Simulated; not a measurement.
# Pt12Cr4, a composed functional: a self-consistent calculation at fixed positions

Program: an electronic-structure code (development build), plane waves with its own PAW datasets. The cell is a crystal's, with a point defect. It was generated, and needn't be a real material.

## Input

Lengths are in Å, energies in eV and positions fractional. Keys for the starting density, mixing and convergence are left out.

```yaml
crystal:
  lattice:
    - [7.572296, 3.789235, -0.035759]
    - [-0.00904, 7.59655, -0.00364]
    - [-0.01697, -0.00182, 3.720506]
  atoms:
    - { symbol: Pt, position: [0.992314, 0.255736, 0.505268] }
    - { symbol: Pt, position: [0.990829, 0.749864, 0.489912] }
    - { symbol: Pt, position: [0.501079, 0.991938, 0.498275] }
    - { symbol: Pt, position: [0.494778, 0.511785, 0.492964] }
    - { symbol: Pt, position: [0.258522, 0.373084, 0.500843] }
    - { symbol: Pt, position: [0.257163, 0.871121, 0.496219] }
    - { symbol: Pt, position: [0.747296, 0.127993, 0.501965] }
    - { symbol: Pt, position: [0.747496, 0.628499, 0.512043] }
    - { symbol: Pt, position: [0.249129, 0.134576, 0.993504] }
    - { symbol: Cr, position: [0.249099, 0.625638, 0.007128], spin: 3.0 }
    - { symbol: Pt, position: [0.750939, 0.368434, 0.998023] }
    - { symbol: Pt, position: [0.746163, 0.877571, 0.016248] }
    - { symbol: Cr, position: [0.994661, 0.995248, 0.004543], spin: -3.0 }
    - { symbol: Pt, position: [0.996266, 0.494033, 0.998135] }
    - { symbol: Cr, position: [0.496827, 0.261007, 0.02217], spin: -3.0 }
    - { symbol: Cr, position: [0.492157, 0.763529, 0.98543], spin: -3.0 }
kpoints:
  mp_grid: { grid: [3, 3, 5], shift: [0.0, 0.5, 0.0] }
magnetization:
  spin_polarized: true
scf:
  occupations: { method: fermi_dirac }
hamiltonian:
  pseudopotentials: { kind: paw }
  xc: { exchange: r2scan, correlation: pbe }
basis:
  ecutwfc: 500
```

## Result

- Free energy: -163950.6241 eV per cell, -10246.9140 eV per atom (its zero depends on the PAW datasets)
- Energy extrapolated to zero smearing: -163950.3816 eV per cell
- Valence electrons: 272
- k-points at the start of the run: 23
- Spin: collinear

Electrons near each atom are the smooth valence density's integral over a sphere (radii in Å: Pt 1.40, Cr 1.40). The spheres may overlap, only waves up to 11 Å⁻¹ are summed, and the values aren't ionic charges. The spin moments are the program's own, from other spheres that don't overlap.

| Atom | Electrons | Spin moment, μB |
|---|---|---|
| Pt 1 | 17.46 | 0.05 |
| Pt 2 | 17.43 | 0.00 |
| Pt 3 | 17.48 | 0.01 |
| Pt 4 | 17.45 | -0.01 |
| Pt 5 | 17.43 | -0.01 |
| Pt 6 | 17.41 | -0.01 |
| Pt 7 | 17.45 | 0.01 |
| Pt 8 | 17.49 | 0.02 |
| Pt 9 | 17.44 | -0.01 |
| Cr 10 | 13.64 | 2.88 |
| Pt 11 | 17.48 | -0.03 |
| Pt 12 | 17.51 | -0.02 |
| Cr 13 | 13.60 | -2.98 |
| Pt 14 | 17.50 | 0.12 |
| Cr 15 | 13.69 | -2.86 |
| Cr 16 | 13.76 | -2.77 |

Long-wave Fourier components of the smooth valence density, as the integral over the cell of the density times exp(-iG·r), in electrons:

| h k l | d, Å | Re | Im |
|---|---|---|---|
| 1 0 0 | 7.577 | 1.17 | 4.75 |
| 0 1 0 | 6.798 | -1.48 | -1.71 |
| 1 1 0 | 6.785 | -6.46 | -2.71 |
| 1 -1 0 | 4.211 | -2.01 | 2.11 |
| 2 1 0 | 4.202 | -4.81 | 2.43 |
| 1 2 0 | 3.798 | -4.54 | -0.83 |
| 2 0 0 | 3.788 | -4.66 | 7.22 |
| 0 0 1 | 3.720 | -8.96 | -1.98 |
| 0 2 0 | 3.399 | -2.04 | 6.91 |
| 2 2 0 | 3.392 | 2.85 | 0.93 |
| 1 0 -1 | 3.352 | 3.68 | 0.18 |
| 1 0 1 | 3.328 | 3.38 | 1.47 |
| 1 1 -1 | 3.269 | -8.06 | 1.39 |
| 0 1 1 | 3.268 | 0.26 | -4.84 |

This state isn't known to be the ground state.
